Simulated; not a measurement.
# ITmO4Bi2, PBE: a self-consistent calculation at fixed positions

Program: an electronic-structure code (development build), plane waves with its own PAW datasets. The cell is strained, with displaced atoms. It was generated, and needn't be a real material.

## Input

Lengths are in Å, energies in eV and positions fractional. Keys for the starting density, mixing and convergence are left out.

```yaml
crystal:
  lattice:
    - [3.694039, -0.045645, -0.056019]
    - [-0.045645, 3.790446, 0.062942]
    - [-0.137825, 0.154859, 9.196923]
  atoms:
    - { symbol: I, position: [0.018461, 0.006426, 0.498982] }
    - { symbol: Tm, position: [0.008852, 0.993292, 0.98332] }
    - { symbol: O, position: [0.533687, 0.98031, 0.843746] }
    - { symbol: O, position: [0.947538, 0.543951, 0.855018] }
    - { symbol: O, position: [0.489941, 0.954856, 0.129062] }
    - { symbol: O, position: [0.962571, 0.467028, 0.16998] }
    - { symbol: Bi, position: [0.56424, 0.547911, 0.738282] }
    - { symbol: Bi, position: [0.440507, 0.512394, 0.249592] }
kpoints:
  mp_grid: { grid: [5, 5, 2], shift: [0.5, 0.0, 0.5] }
magnetization:
  spin_polarized: false
scf:
  occupations: { method: fermi_dirac }
  lower_state_search: "off"
hamiltonian:
  pseudopotentials: { kind: paw }
  xc: pbe
basis:
  ecutwfc: 420
```

## Result

- Free energy: -47485.7158 eV per cell, -5935.7145 eV per atom (its zero depends on the PAW datasets)
- Energy extrapolated to zero smearing: -47485.4805 eV per cell
- Valence electrons: 94
- k-points at the start of the run: 25
- Spin: not polarised

Electrons near each atom are the smooth valence density's integral over a sphere (radii in Å: I 1.40, Tm 1.40, O 0.95, Bi 1.40). The spheres may overlap, only waves up to 11 Å⁻¹ are summed, and the values aren't ionic charges.

| Atom | Electrons |
|---|---|
| I 1 | 15.17 |
| Tm 2 | 21.17 |
| O 3 | 5.87 |
| O 4 | 6.01 |
| O 5 | 5.79 |
| O 6 | 5.86 |
| Bi 7 | 13.65 |
| Bi 8 | 13.32 |

Long-wave Fourier components of the smooth valence density, as its integral over the cell times exp(-iG·r), in electrons:

| h k l | d, Å | Re | Im |
|---|---|---|---|
| 0 0 1 | 9.190 | 18.4 | 2.23 |
| 0 0 2 | 4.595 | 3.67 | 2.69 |
| 0 1 0 | 3.788 | 11.0 | 6.22 |
| 1 0 0 | 3.692 | 11.4 | 1.44 |
| 0 1 1 | 3.543 | 3.54 | 5.89 |
| 0 1 -1 | 3.462 | 10.5 | -0.60 |
| 1 0 -1 | 3.461 | 13.4 | 1.19 |
| 1 0 1 | 3.391 | -2.34 | 2.83 |
| 0 0 3 | 3.063 | -10.1 | 4.99 |
| 0 1 2 | 2.971 | 41.0 | 1.20 |
| 1 0 -2 | 2.921 | 38.7 | -8.62 |
| 0 1 -2 | 2.877 | 41.9 | -6.29 |
| 1 0 2 | 2.837 | 35.6 | 1.86 |
| 1 -1 0 | 2.676 | 21.1 | -0.03 |

This state isn't known to be the ground state.
